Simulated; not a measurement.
# La2Br2, PBE: a self-consistent calculation at fixed positions

Program: an electronic-structure code (development build), plane waves with its own PAW datasets. The cell is a known structure type with other elements put in, then strained and with its atoms displaced. It was generated, and needn't be a real material.

## Input

Lengths are in Å, energies in eV and positions fractional. Keys for the starting density, mixing and convergence are left out.

```yaml
crystal:
  lattice:
    - [3.856543, -0.009193, 0.00888]
    - [-1.936232, 3.368242, -0.021511]
    - [-1.907207, 1.073159, 10.198797]
  atoms:
    - { symbol: La, position: [0.188325, 0.784774, 0.628454] }
    - { symbol: La, position: [0.767846, 0.181808, 0.369643] }
    - { symbol: Br, position: [0.373271, 0.587103, 0.179656] }
    - { symbol: Br, position: [0.624394, 0.420608, 0.829153] }
kpoints:
  mp_grid: { grid: [5, 5, 2], shift: [0.0, 0.0, 0.5] }
magnetization:
  spin_polarized: false
scf:
  occupations: { method: fermi_dirac, width: 0.0796 }
  lower_state_search: "off"
hamiltonian:
  pseudopotentials: { kind: paw }
  xc: pbe
basis:
  ecutwfc: 420
```

## Result

- Free energy: -18071.1367 eV per cell, -4517.7842 eV per atom (its zero depends on the PAW datasets)
- Energy extrapolated to zero smearing: -18071.0748 eV per cell
- Valence electrons: 36
- k-points at the start of the run: 25
- Spin: not polarised

Electrons near each atom are the smooth valence density's integral over a sphere (radii in Å: La 1.40, Br 1.40). The spheres may overlap, only waves up to 11 Å⁻¹ are summed, and the values aren't ionic charges.

| Atom | Electrons |
|---|---|
| La 1 | 8.29 |
| La 2 | 8.31 |
| Br 3 | 6.14 |
| Br 4 | 6.10 |

Long-wave Fourier components of the smooth valence density, as its integral over the cell times exp(-iG·r), in electrons:

| h k l | d, Å | Re | Im |
|---|---|---|---|
| 0 0 1 | 10.208 | -7.75 | -0.24 |
| 0 0 2 | 5.104 | -6.74 | 0.36 |
| 0 0 3 | 3.403 | 0.47 | 0.71 |
| 0 1 0 | 3.347 | -3.02 | 0.45 |
| 1 -1 -1 | 3.329 | -3.41 | -0.26 |
| 1 0 0 | 3.319 | -2.53 | 0.29 |
| 1 -1 0 | 3.281 | -5.90 | -0.19 |
| 0 1 1 | 3.278 | -7.79 | -0.93 |
| 1 0 -1 | 3.263 | -5.71 | -0.97 |
| 0 1 -1 | 3.091 | -1.06 | 0.39 |
| 1 -1 -2 | 3.061 | -0.61 | -0.37 |
| 1 0 1 | 3.059 | -1.25 | 0.75 |
| 1 -1 1 | 2.952 | 12.9 | 0.32 |
| 0 1 2 | 2.936 | 12.0 | 0.41 |

This state isn't known to be the ground state.
